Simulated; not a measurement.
# Cd2O2Br2H2, PBE: a self-consistent calculation at fixed positions

Program: an electronic-structure code (development build), plane waves with its own PAW datasets. The cell is a known structure type with other elements put in, at an estimated volume. It was generated, and needn't be a real material.

## Input

Lengths are in Å, energies in eV and positions fractional. Keys for the starting density, mixing and convergence are left out.

```yaml
crystal:
  lattice:
    - [3.802357, 0.0, 0.0]
    - [-1.901178, 3.292938, 0.0]
    - [0.0, 0.0, 10.614497]
  atoms:
    - { symbol: Cd, position: [0.3333, 0.6667, 0.00791] }
    - { symbol: Cd, position: [0.6666, 0.3333, 0.50791] }
    - { symbol: O, position: [0.0, 0.0, 0.0892] }
    - { symbol: O, position: [0.0, 0.0, 0.5892] }
    - { symbol: Br, position: [0.3333, 0.6667, 0.3433] }
    - { symbol: Br, position: [0.6666, 0.3333, 0.8433] }
    - { symbol: H, position: [0.0, 0.0, 0.18] }
    - { symbol: H, position: [0.0, 0.0, 0.68] }
kpoints:
  mp_grid: { grid: [6, 6, 2], shift: [0.0, 0.0, 0.0] }
magnetization:
  spin_polarized: false
scf:
  occupations: { method: cold, width: 0.0781 }
  lower_state_search: "off"
hamiltonian:
  pseudopotentials: { kind: paw }
  xc: pbe
basis:
  ecutwfc: 420
```

## Result

- Free energy: -23244.7514 eV per cell, -2905.5939 eV per atom (its zero depends on the PAW datasets)
- Energy extrapolated to zero smearing: -23244.7514 eV per cell
- Valence electrons: 68
- k-points at the start of the run: 26
- Spin: not polarised

Electrons near each atom are the smooth valence density's integral over a sphere (radii in Å: Cd 1.40, O 0.95, Br 1.40, H 0.66). The spheres may overlap, only waves up to 11 Å⁻¹ are summed, and the values aren't ionic charges.

| Atom | Electrons |
|---|---|
| Cd 1 | 18.57 |
| Cd 2 | 18.57 |
| O 3 | 5.78 |
| O 4 | 5.78 |
| Br 5 | 6.12 |
| Br 6 | 6.12 |
| H 7 | 1.06 |
| H 8 | 1.06 |

Long-wave Fourier components of the smooth valence density, as the integral over the cell of the density times exp(-iG·r), in electrons:

| h k l | d, Å | Re | Im |
|---|---|---|---|
| 0 0 2 | 5.307 | 34.0 | -4.76 |
| 0 1 0 | 3.293 | -6.96 | 0.00 |
| 1 -1 0 | 3.293 | -6.96 | -0.01 |
| 1 0 0 | 3.293 | -6.96 | -0.01 |
| 0 1 1 | 3.145 | 5.66 | 20.9 |
| 0 1 -1 | 3.145 | -5.66 | 20.9 |
| 1 -1 1 | 3.145 | 5.65 | 20.9 |
| 1 -1 -1 | 3.145 | -5.66 | 20.9 |
| 1 0 1 | 3.145 | -5.65 | -20.9 |
| 1 0 -1 | 3.145 | 5.66 | -20.9 |
| 0 1 2 | 2.798 | -8.64 | -9.55 |
| 0 1 -2 | 2.798 | -8.64 | 9.55 |
| 1 -1 2 | 2.798 | -8.65 | -9.56 |
| 1 -1 -2 | 2.798 | -8.65 | 9.55 |

This state isn't known to be the ground state.
